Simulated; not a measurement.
# In2O2Cl2, r2SCAN: a self-consistent calculation at fixed positions

Program: an electronic-structure code (development build), plane waves with its own PAW datasets. The cell is a known structure type with other elements put in, at an estimated volume. It was generated, and needn't be a real material.

## Input

Lengths are in Å, energies in eV and positions fractional. Keys for the starting density, mixing and convergence are left out.

```yaml
crystal:
  lattice:
    - [3.773368, 0.0, 0.0]
    - [0.0, 3.773368, 0.0]
    - [0.0, 0.0, 7.139013]
  atoms:
    - { symbol: In, position: [0.25, 0.25, 0.1714] }
    - { symbol: In, position: [0.75, 0.75, 0.8286] }
    - { symbol: O, position: [0.25, 0.75, 0.0] }
    - { symbol: O, position: [0.75, 0.25, 0.0] }
    - { symbol: Cl, position: [0.25, 0.25, 0.6459] }
    - { symbol: Cl, position: [0.75, 0.75, 0.3541] }
kpoints:
  mp_grid: { grid: [5, 5, 3], shift: [0.5, 0.5, 0.0] }
magnetization:
  spin_polarized: false
scf:
  occupations: { method: fermi_dirac, width: 0.0175 }
  lower_state_search: "off"
hamiltonian:
  pseudopotentials: { kind: paw }
  xc: r2scan
basis:
  ecutwfc: 500
```

## Result

- Free energy: -14530.3692 eV per cell, -2421.7282 eV per atom (its zero depends on the PAW datasets)
- Energy extrapolated to zero smearing: -14530.3692 eV per cell
- Valence electrons: 52
- k-points at the start of the run: 12
- Spin: not polarised

Electrons near each atom are the smooth valence density's integral over a sphere (radii in Å: In 1.40, O 0.95, Cl 1.28). The spheres may overlap, only waves up to 11 Å⁻¹ are summed, and the values aren't ionic charges.

| Atom | Electrons |
|---|---|
| In 1 | 11.20 |
| In 2 | 11.20 |
| O 3 | 5.68 |
| O 4 | 5.68 |
| Cl 5 | 6.19 |
| Cl 6 | 6.19 |

Long-wave Fourier components of the smooth valence density, as the integral over the cell of the density times exp(-iG·r), in electrons:

| h k l | d, Å | Re | Im |
|---|---|---|---|
| 0 0 1 | 7.139 | 14.9 | 0.00 |
| 0 0 2 | 3.570 | -1.47 | 0.00 |
| 0 1 1 | 3.336 | -7.81 | 0.00 |
| 0 1 -1 | 3.336 | 7.81 | 0.00 |
| 1 0 1 | 3.336 | -7.81 | 0.00 |
| 1 0 -1 | 3.336 | 7.81 | 0.00 |
| 1 1 0 | 2.668 | -10.9 | 0.00 |
| 1 -1 0 | 2.668 | 10.9 | 0.00 |
| 0 1 2 | 2.593 | -16.3 | 0.00 |
| 0 1 -2 | 2.593 | 16.3 | 0.00 |
| 1 0 2 | 2.593 | -16.3 | 0.00 |
| 1 0 -2 | 2.593 | 16.3 | 0.00 |
| 1 1 1 | 2.499 | 4.96 | 0.00 |
| 1 1 -1 | 2.499 | 4.96 | 0.00 |

This state isn't known to be the ground state.
